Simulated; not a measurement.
# Dy2Ge6, PBE: a self-consistent calculation at fixed positions

Program: an electronic-structure code (development build), plane waves with its own PAW datasets. The cell matches entry 1540915 of the Crystallography Open Database, at 1.014 times its volume per atom.

## Input

Lengths are in Å, energies in eV and positions fractional. Keys for the starting density, mixing and convergence are left out.

```yaml
crystal:
  lattice:
    - [4.061004, 0.0, 0.0]
    - [2.030502, -10.408709, 0.0]
    - [0.0, 0.0, -3.937426]
  atoms:
    - { symbol: Dy, position: [0.4161, 0.1678, 0.75] }
    - { symbol: Dy, position: [0.5839, 0.8322, 0.25] }
    - { symbol: Ge, position: [0.0375, 0.925, 0.75] }
    - { symbol: Ge, position: [0.9625, 0.075, 0.25] }
    - { symbol: Ge, position: [0.8044, 0.3912, 0.75] }
    - { symbol: Ge, position: [0.1956, 0.6088, 0.25] }
    - { symbol: Ge, position: [0.697, 0.606, 0.75] }
    - { symbol: Ge, position: [0.303, 0.394, 0.25] }
kpoints:
  mp_grid: { grid: [5, 2, 5], shift: [0.5, 0.5, 0.5] }
magnetization:
  spin_polarized: false
scf:
  occupations: { method: fermi_dirac }
  lower_state_search: "off"
hamiltonian:
  pseudopotentials: { kind: paw }
  xc: pbe
basis:
  ecutwfc: 420
```

## Result

- Free energy: -46976.2017 eV per cell, -5872.0252 eV per atom (its zero depends on the PAW datasets)
- Energy extrapolated to zero smearing: -46975.4315 eV per cell
- Valence electrons: 124
- k-points at the start of the run: 15
- Spin: not polarised

Electrons near each atom are the smooth valence density's integral over a sphere (radii in Å: Dy 1.40, Ge 1.40). The spheres may overlap, only waves up to 11 Å⁻¹ are summed, and the values aren't ionic charges.

| Atom | Electrons |
|---|---|
| Dy 1 | 17.90 |
| Dy 2 | 17.90 |
| Ge 3 | 13.05 |
| Ge 4 | 13.05 |
| Ge 5 | 12.99 |
| Ge 6 | 12.99 |
| Ge 7 | 12.96 |
| Ge 8 | 12.96 |

Long-wave Fourier components of the smooth valence density, as its integral over the cell times exp(-iG·r), in electrons:

| h k l | d, Å | Re | Im |
|---|---|---|---|
| 0 1 0 | 10.409 | 0.79 | 0.00 |
| 0 2 0 | 5.204 | 7.69 | 0.00 |
| 1 0 0 | 3.986 | -4.14 | 0.00 |
| 1 1 0 | 3.986 | -4.14 | 0.00 |
| 0 1 1 | 3.683 | 15.5 | 0.00 |
| 0 1 -1 | 3.683 | -15.5 | 0.00 |
| 1 2 0 | 3.505 | 16.0 | 0.00 |
| 1 -1 0 | 3.505 | 16.0 | 0.00 |
| 0 3 0 | 3.470 | -6.20 | 0.00 |
| 0 2 1 | 3.140 | 6.04 | 0.00 |
| 0 2 -1 | 3.140 | -6.04 | 0.00 |
| 1 3 0 | 2.907 | 28.7 | 0.00 |
| 1 -2 0 | 2.907 | 28.7 | 0.00 |
| 1 0 1 | 2.801 | -18.6 | 0.00 |

This state isn't known to be the ground state.
